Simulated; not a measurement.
# Si4Hf2, a composed functional: a self-consistent calculation at fixed positions

Program: an electronic-structure code (development build), plane waves with its own PAW datasets. The cell is a slab in vacuum. It was generated, and needn't be a real material.

## Input

Lengths are in Å, energies in eV and positions fractional. Keys for the starting density, mixing and convergence are left out.

```yaml
crystal:
  lattice:
    - [7.569103, 0.0, 0.0]
    - [0.824418, -3.610896, 0.0]
    - [0.0, 0.0, 19.21835111]
  atoms:
    - { symbol: Si, position: [0.092962, 0.426933, 0.44643567] }
    - { symbol: Si, position: [0.887561, 0.593441, 0.54513004] }
    - { symbol: Hf, position: [0.796864, 0.116027, 0.4422856] }
    - { symbol: Hf, position: [0.192872, 0.947301, 0.55025438] }
    - { symbol: Si, position: [0.528714, 0.792219, 0.45062918] }
    - { symbol: Si, position: [0.513335, 0.256847, 0.5577144] }
kpoints:
  mp_grid: { grid: [3, 5, 1], shift: [0.0, 0.0, 0.0] }
magnetization:
  spin_polarized: false
scf:
  occupations: { method: fermi_dirac }
  lower_state_search: "off"
hamiltonian:
  pseudopotentials: { kind: paw }
  xc: { exchange: { b88: 0.27, pbe: 0.73 }, correlation: pbe }
efield:
  axis: 3
  dipole_correction: true
basis:
  ecutwfc: 420
```

## Result

- Free energy: -34004.5759 eV per cell, -5667.4293 eV per atom (its zero depends on the PAW datasets)
- Energy extrapolated to zero smearing: -34004.5006 eV per cell
- Valence electrons: 68
- k-points at the start of the run: 8
- Spin: not polarised

Electrons near each atom are the smooth valence density's integral over a sphere (radii in Å: Si 1.40, Hf 1.40). The spheres may overlap, only waves up to 11 Å⁻¹ are summed, and the values aren't ionic charges.

| Atom | Electrons |
|---|---|
| Si 1 | 3.24 |
| Si 2 | 3.21 |
| Hf 3 | 23.92 |
| Hf 4 | 23.77 |
| Si 5 | 3.10 |
| Si 6 | 2.93 |

Long-wave Fourier components of the smooth valence density, as its integral over the cell times exp(-iG·r), in electrons:

| h k l | d, Å | Re | Im |
|---|---|---|---|
| 0 0 1 | 19.218 | -63.2 | -1.14 |
| 0 0 2 | 9.609 | 49.9 | 1.85 |
| 1 0 0 | 7.379 | 14.2 | 1.68 |
| 1 0 1 | 6.889 | 0.38 | -1.47 |
| 1 0 -1 | 6.889 | -27.0 | -1.01 |
| 0 0 3 | 6.406 | -31.6 | -1.83 |
| 1 0 2 | 5.853 | -14.3 | 0.29 |
| 1 0 -2 | 5.853 | 36.0 | -0.19 |
| 1 0 3 | 4.838 | 25.5 | 1.57 |
| 1 0 -3 | 4.838 | -39.9 | 1.46 |
| 0 0 4 | 4.805 | 12.2 | 1.04 |
| 1 0 4 | 4.026 | -32.4 | -3.60 |
| 1 0 -4 | 4.026 | 38.7 | -2.41 |
| 0 0 5 | 3.844 | 4.89 | 0.38 |

This state isn't known to be the ground state.
